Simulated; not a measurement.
# O2, PBE: a self-consistent calculation at fixed positions

Program: an electronic-structure code (development build), plane waves with its own PAW datasets. The system is an isolated atom, molecule or cluster in a periodic box.

## Input

Lengths are in Å, energies in eV and positions fractional. Keys for the starting density, mixing and convergence are left out.

```yaml
crystal:
  lattice:
    - [6.722861, 0.0, 0.0]
    - [0.0, 10.819113, 0.0]
    - [0.0, 0.0, 6.278186]
  atoms:
    - { symbol: O, position: [0.653138, 0.756249, 0.537739] }
    - { symbol: O, position: [0.840482, 0.861049, 0.561572] }
kpoints:
  mp_grid: { grid: [1, 1, 1], shift: [0.0, 0.0, 0.0] }
magnetization:
  spin_polarized: false
scf:
  occupations: { method: fermi_dirac }
  lower_state_search: "off"
hamiltonian:
  pseudopotentials: { kind: paw }
  xc: pbe
basis:
  ecutwfc: 420
```

## Result

- Free energy: -1125.9231 eV per cell, -562.9615 eV per atom (its zero depends on the PAW datasets)
- Energy extrapolated to zero smearing: -1125.7844 eV per cell
- Valence electrons: 12
- k-points at the start of the run: 1
- Spin: not polarised

Electrons near each atom are the smooth valence density's integral over a sphere (radii in Å: O 0.95). The spheres may overlap, only waves up to 11 Å⁻¹ are summed, and the values aren't ionic charges.

| Atom | Electrons |
|---|---|
| O 1 | 5.10 |
| O 2 | 5.10 |

Long-wave Fourier components of the smooth valence density, as its integral over the cell times exp(-iG·r), in electrons:

| h k l | d, Å | Re | Im |
|---|---|---|---|
| 0 1 0 | 10.819 | 3.97 | 10.3 |
| 1 0 0 | 6.723 | -0.19 | 9.26 |
| 0 0 1 | 6.278 | -10.4 | 3.36 |
| 1 1 0 | 5.710 | -6.21 | 2.26 |
| 1 -1 0 | 5.710 | 9.63 | 3.94 |
| 0 1 1 | 5.430 | -6.17 | -7.62 |
| 0 1 -1 | 5.430 | -0.58 | -10.3 |
| 0 2 0 | 5.410 | -6.26 | 5.68 |
| 1 0 1 | 4.588 | -2.32 | -7.71 |
| 1 0 -1 | 4.588 | 2.89 | -8.39 |
| 1 1 1 | 4.224 | 4.31 | -3.35 |
| 1 1 -1 | 4.224 | 6.62 | -0.24 |
| 1 -1 1 | 4.224 | -9.31 | -0.71 |
| 1 -1 -1 | 4.224 | -7.42 | -6.26 |

This state isn't known to be the ground state.
